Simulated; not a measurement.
# ReTmPb6Eu2, PBE: a self-consistent calculation at fixed positions

Program: an electronic-structure code (development build), plane waves with its own PAW datasets. The cell is a known structure type with other elements put in, at an estimated volume. It was generated, and needn't be a real material.

## Input

Lengths are in Å, energies in eV and positions fractional. Keys for the starting density, mixing and convergence are left out.

```yaml
crystal:
  lattice:
    - [0.0, 5.081636, 5.081636]
    - [5.081636, 0.0, 5.081636]
    - [5.081636, 5.081636, 0.0]
  atoms:
    - { symbol: Re, position: [0.0, 0.0, 0.0] }
    - { symbol: Tm, position: [0.5, 0.5, 0.5] }
    - { symbol: Pb, position: [0.75, 0.25, 0.25] }
    - { symbol: Pb, position: [0.25, 0.75, 0.25] }
    - { symbol: Pb, position: [0.25, 0.75, 0.75] }
    - { symbol: Pb, position: [0.75, 0.25, 0.75] }
    - { symbol: Pb, position: [0.25, 0.25, 0.75] }
    - { symbol: Pb, position: [0.75, 0.75, 0.25] }
    - { symbol: Eu, position: [0.25, 0.25, 0.25] }
    - { symbol: Eu, position: [0.75, 0.75, 0.75] }
kpoints:
  mp_grid: { grid: [3, 3, 3], shift: [0.0, 0.0, 0.0] }
magnetization:
  spin_polarized: false
scf:
  occupations: { method: fermi_dirac }
  lower_state_search: "off"
hamiltonian:
  pseudopotentials: { kind: paw }
  xc: pbe
basis:
  ecutwfc: 420
```

## Result

- Free energy: -112731.5095 eV per cell, -11273.1510 eV per atom (its zero depends on the PAW datasets)
- Energy extrapolated to zero smearing: -112730.5085 eV per cell
- Valence electrons: 156
- k-points at the start of the run: 4
- Spin: not polarised

Electrons near each atom are the smooth valence density's integral over a sphere (radii in Å: Re 1.40, Tm 1.40, Pb 1.40, Eu 1.40). The spheres may overlap, only waves up to 11 Å⁻¹ are summed, and the values aren't ionic charges.

| Atom | Electrons |
|---|---|
| Re 1 | 14.21 |
| Tm 2 | 21.97 |
| Pb 3 | 12.33 |
| Pb 4 | 12.33 |
| Pb 5 | 12.33 |
| Pb 6 | 12.33 |
| Pb 7 | 12.33 |
| Pb 8 | 12.33 |
| Eu 9 | 14.71 |
| Eu 10 | 14.71 |

Long-wave Fourier components of the smooth valence density, as its integral over the cell times exp(-iG·r), in electrons:

| h k l | d, Å | Re | Im |
|---|---|---|---|
| 0 0 1 | 5.868 | -7.81 | 0.00 |
| 0 1 0 | 5.868 | -7.81 | 0.00 |
| 1 0 0 | 5.868 | -7.81 | 0.00 |
| 1 1 1 | 5.868 | -7.81 | 0.00 |
| 0 1 1 | 5.082 | 27.2 | 0.00 |
| 1 0 1 | 5.082 | 27.2 | 0.00 |
| 1 1 0 | 5.082 | 27.2 | 0.00 |
| 0 1 -1 | 3.593 | 31.8 | 0.00 |
| 1 0 -1 | 3.593 | 31.8 | 0.00 |
| 1 1 2 | 3.593 | 31.8 | 0.00 |
| 1 2 1 | 3.593 | 31.8 | 0.00 |
| 1 -1 0 | 3.593 | 31.8 | 0.00 |
| 2 1 1 | 3.593 | 31.8 | 0.00 |
| 0 1 2 | 3.064 | -7.43 | 0.00 |

This state isn't known to be the ground state.
